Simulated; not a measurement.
# Gd4Rb2Cu2S7, PBE: a self-consistent calculation at fixed positions

Program: an electronic-structure code (development build), plane waves with its own PAW datasets. The cell is a crystal's, with a point defect. It was generated, and needn't be a real material.

## Input

Lengths are in Å, energies in eV and positions fractional. Keys for the starting density, mixing and convergence are left out.

```yaml
crystal:
  lattice:
    - [4.09941, -0.026605, -0.009798]
    - [2.095263, -7.044741, 0.010726]
    - [0.033813, 0.031489, -14.118408]
  atoms:
    - { symbol: Gd, position: [0.362236, 0.273636, 0.93095] }
    - { symbol: Gd, position: [0.65221, 0.737262, 0.442213] }
    - { symbol: Gd, position: [0.628741, 0.736008, 0.057987] }
    - { symbol: Gd, position: [0.371211, 0.27091, 0.563124] }
    - { symbol: Rb, position: [0.102811, 0.774762, 0.754903] }
    - { symbol: Rb, position: [0.868384, 0.224844, 0.257732] }
    - { symbol: Cu, position: [0.808633, 0.340792, 0.747586] }
    - { symbol: Cu, position: [0.167524, 0.674659, 0.239675] }
    - { symbol: S, position: [0.43036, 0.147987, 0.750833] }
    - { symbol: S, position: [0.580701, 0.854678, 0.251359] }
    - { symbol: S, position: [0.756566, 0.526069, 0.886627] }
    - { symbol: S, position: [0.76484, 0.524192, 0.602498] }
    - { symbol: S, position: [0.261643, 0.478277, 0.107919] }
    - { symbol: S, position: [0.979684, 0.996037, 0.001819] }
    - { symbol: S, position: [0.978411, 0.996559, 0.502247] }
kpoints:
  mp_grid: { grid: [5, 3, 2], shift: [0.0, 0.5, 0.0] }
magnetization:
  spin_polarized: false
scf:
  occupations: { method: fermi_dirac, width: 0.0735 }
  lower_state_search: "off"
hamiltonian:
  pseudopotentials: { kind: paw }
  xc: pbe
basis:
  ecutwfc: 420
```

## Result

- Free energy: -63421.3621 eV per cell, -4228.0908 eV per atom (its zero depends on the PAW datasets)
- Energy extrapolated to zero smearing: -63420.1826 eV per cell
- Valence electrons: 170
- k-points at the start of the run: 16
- Spin: not polarised

Electrons near each atom are the smooth valence density's integral over a sphere (radii in Å: Gd 1.40, Rb 1.40, Cu 1.40, S 1.32). The spheres may overlap, only waves up to 11 Å⁻¹ are summed, and the values aren't ionic charges.

| Atom | Electrons |
|---|---|
| Gd 1 | 15.78 |
| Gd 2 | 15.79 |
| Gd 3 | 15.78 |
| Gd 4 | 15.81 |
| Rb 5 | 7.47 |
| Rb 6 | 7.45 |
| Cu 7 | 18.51 |
| Cu 8 | 18.46 |
| S 9 | 5.38 |
| S 10 | 5.35 |
| S 11 | 5.40 |
| S 12 | 5.40 |
| S 13 | 5.37 |
| S 14 | 5.29 |
| S 15 | 5.31 |

Long-wave Fourier components of the smooth valence density, as its integral over the cell times exp(-iG·r), in electrons:

| h k l | d, Å | Re | Im |
|---|---|---|---|
| 0 0 1 | 14.118 | 4.84 | 5.40 |
| 0 0 2 | 7.059 | -2.26 | -6.13 |
| 0 1 0 | 7.031 | -21.2 | 2.28 |
| 0 1 -1 | 6.305 | -50.8 | 7.01 |
| 0 1 1 | 6.282 | 41.8 | -4.10 |
| 0 1 -2 | 4.993 | 9.55 | -3.61 |
| 0 1 2 | 4.970 | 12.8 | 7.34 |
| 0 0 3 | 4.706 | -6.45 | 5.32 |
| 1 1 0 | 3.949 | -8.75 | 0.98 |
| 1 0 0 | 3.922 | -9.99 | 7.58 |
| 0 1 -3 | 3.919 | -18.2 | 0.31 |
| 0 1 3 | 3.903 | 25.4 | -6.41 |
| 1 1 1 | 3.807 | 10.5 | 1.83 |
| 1 1 -1 | 3.800 | -7.78 | 3.40 |

This state isn't known to be the ground state.
